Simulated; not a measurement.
# SeRb2Br6, a composed functional: a self-consistent calculation at fixed positions

Program: an electronic-structure code (development build), plane waves with its own PAW datasets. The cell is a known structure type with other elements put in, then strained and with its atoms displaced. It was generated, and needn't be a real material.

## Input

Lengths are in Å, energies in eV and positions fractional. Keys for the starting density, mixing and convergence are left out.

```yaml
crystal:
  lattice:
    - [-0.020088, 5.149157, 5.008979]
    - [5.117931, -0.027456, 5.016348]
    - [5.125744, 5.164338, -0.03527]
  atoms:
    - { symbol: Se, position: [0.975307, 0.034088, 0.994665] }
    - { symbol: Rb, position: [0.202995, 0.253189, 0.288095] }
    - { symbol: Rb, position: [0.732072, 0.710795, 0.804697] }
    - { symbol: Br, position: [0.773934, 0.202221, 0.25316] }
    - { symbol: Br, position: [0.247795, 0.752679, 0.246075] }
    - { symbol: Br, position: [0.259196, 0.729942, 0.768291] }
    - { symbol: Br, position: [0.736958, 0.213663, 0.779906] }
    - { symbol: Br, position: [0.238328, 0.260276, 0.747625] }
    - { symbol: Br, position: [0.7828, 0.754092, 0.235271] }
kpoints:
  mp_grid: { grid: [2, 2, 2], shift: [0, 0, 0] }
magnetization:
  spin_polarized: false
scf:
  occupations: { method: fermi_dirac }
hamiltonian:
  pseudopotentials: { kind: paw }
  xc: { preset: r2scan0, exx: 0.112 }
basis:
  ecutwfc: 500
```

## Result

The hybrid ran on the mesh above. Its free energy and density were then corrected to a 3×3×3 mesh, by adding the change that an r2SCAN run showed between the two meshes.

- Free energy: -28796.9787 eV per cell, -3199.6643 eV per atom (its zero depends on the PAW datasets)
- Valence electrons: 76
- k-points at the start of the run: 8
- Spin: not polarised

Electrons near each atom are the smooth valence density's integral over a sphere (radii in Å: Se 1.40, Rb 1.40, Br 1.40). The spheres may overlap, only waves up to 11 Å⁻¹ are summed, and the values aren't ionic charges.

| Atom | Electrons |
|---|---|
| Se 1 | 15.16 |
| Rb 2 | 7.45 |
| Rb 3 | 7.46 |
| Br 4 | 6.25 |
| Br 5 | 6.09 |
| Br 6 | 6.09 |
| Br 7 | 6.14 |
| Br 8 | 6.13 |
| Br 9 | 6.17 |

Long-wave Fourier components of the smooth valence density, as its integral over the cell times exp(-iG·r), in electrons:

| h k l | d, Å | Re | Im |
|---|---|---|---|
| 0 0 1 | 5.923 | 16.9 | 0.20 |
| 0 1 0 | 5.910 | 13.9 | -2.44 |
| 1 0 0 | 5.899 | 16.8 | 1.88 |
| 1 1 1 | 5.868 | 15.2 | -0.34 |
| 1 0 1 | 5.170 | 10.5 | 2.14 |
| 0 1 1 | 5.132 | 10.9 | -1.26 |
| 1 1 0 | 5.030 | 11.1 | -1.10 |
| 1 -1 0 | 3.647 | 13.6 | 7.87 |
| 1 1 2 | 3.638 | 13.9 | -2.36 |
| 0 1 -1 | 3.621 | 13.0 | 2.52 |
| 1 0 -1 | 3.602 | 13.0 | 8.39 |
| 2 1 1 | 3.590 | 14.1 | 3.36 |
| 1 2 1 | 3.582 | 13.9 | -1.21 |
| 1 -1 1 | 3.115 | 10.9 | 3.71 |

This state isn't known to be the ground state.
